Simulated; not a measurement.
# Pb6Ce2, PBE: a self-consistent calculation at fixed positions

Program: an electronic-structure code (development build), plane waves with its own PAW datasets. The cell matches entry 1525520 of the Crystallography Open Database, at 1.035 times its volume per atom.

## Input

Lengths are in Å, energies in eV and positions fractional. Keys for the starting density, mixing and convergence are left out.

```yaml
crystal:
  lattice:
    - [4.93055135, 0.0, 0.0]
    - [0.0, 9.8611027, 0.0]
    - [0.0, 0.0, 4.93055135]
  atoms:
    - { symbol: Pb, position: [0.0, 0.25, 0.5] }
    - { symbol: Pb, position: [0.0, 0.75, 0.5] }
    - { symbol: Pb, position: [0.5, 0.0, 0.5] }
    - { symbol: Pb, position: [0.5, 0.5, 0.5] }
    - { symbol: Pb, position: [0.5, 0.25, 0.0] }
    - { symbol: Pb, position: [0.5, 0.75, 0.0] }
    - { symbol: Ce, position: [0.0, 0.0, 0.0], spin: 1.0 }
    - { symbol: Ce, position: [0.0, 0.5, 0.0], spin: -1.0 }
kpoints:
  mp_grid: { grid: [4, 2, 4], shift: [0.0, 0.5, 0.0] }
magnetization:
  spin_polarized: true
scf:
  occupations: { method: fermi_dirac }
hamiltonian:
  pseudopotentials: { kind: paw }
  xc: pbe
basis:
  ecutwfc: 420
```

## Result

- Free energy: -84592.7398 eV per cell, -10574.0925 eV per atom (its zero depends on the PAW datasets)
- Energy extrapolated to zero smearing: -84592.5282 eV per cell
- Valence electrons: 108
- k-points at the start of the run: 6
- Spin: collinear
- Total spin moment of the cell: about 0.0 μB

Electrons near each atom are the smooth valence density's integral over a sphere (radii in Å: Pb 1.40, Ce 1.40). The spheres may overlap, only waves up to 11 Å⁻¹ are summed, and the values aren't ionic charges. The spin moments are the program's own, from other spheres that don't overlap.

| Atom | Electrons | Spin moment, μB |
|---|---|---|
| Pb 1 | 12.04 | 0.00 |
| Pb 2 | 12.04 | 0.00 |
| Pb 3 | 12.04 | 0.01 |
| Pb 4 | 12.04 | -0.01 |
| Pb 5 | 12.04 | 0.00 |
| Pb 6 | 12.04 | 0.00 |
| Ce 7 | 9.31 | 0.90 |
| Ce 8 | 9.31 | -0.90 |

Long-wave Fourier components of the smooth valence density, as its integral over the cell times exp(-iG·r), in electrons:

| h k l | d, Å | Re | Im |
|---|---|---|---|
| 0 0 1 | 4.931 | -5.40 | 0.00 |
| 0 2 0 | 4.931 | -5.42 | 0.00 |
| 1 0 0 | 4.931 | -5.40 | 0.00 |
| 0 2 1 | 3.486 | -5.97 | 0.00 |
| 0 2 -1 | 3.486 | -5.97 | 0.00 |
| 1 0 1 | 3.486 | -5.96 | 0.00 |
| 1 0 -1 | 3.486 | -5.96 | 0.00 |
| 1 2 0 | 3.486 | -5.97 | 0.00 |
| 1 -2 0 | 3.486 | -5.97 | 0.00 |
| 1 2 1 | 2.847 | 50.6 | 0.00 |
| 1 2 -1 | 2.847 | 50.6 | 0.00 |
| 1 -2 1 | 2.847 | 50.6 | 0.00 |
| 1 -2 -1 | 2.847 | 50.6 | 0.00 |
| 0 0 2 | 2.465 | 41.4 | 0.00 |

This state isn't known to be the ground state. An open f shell has many self-consistent states, and a run often ends in a higher one.
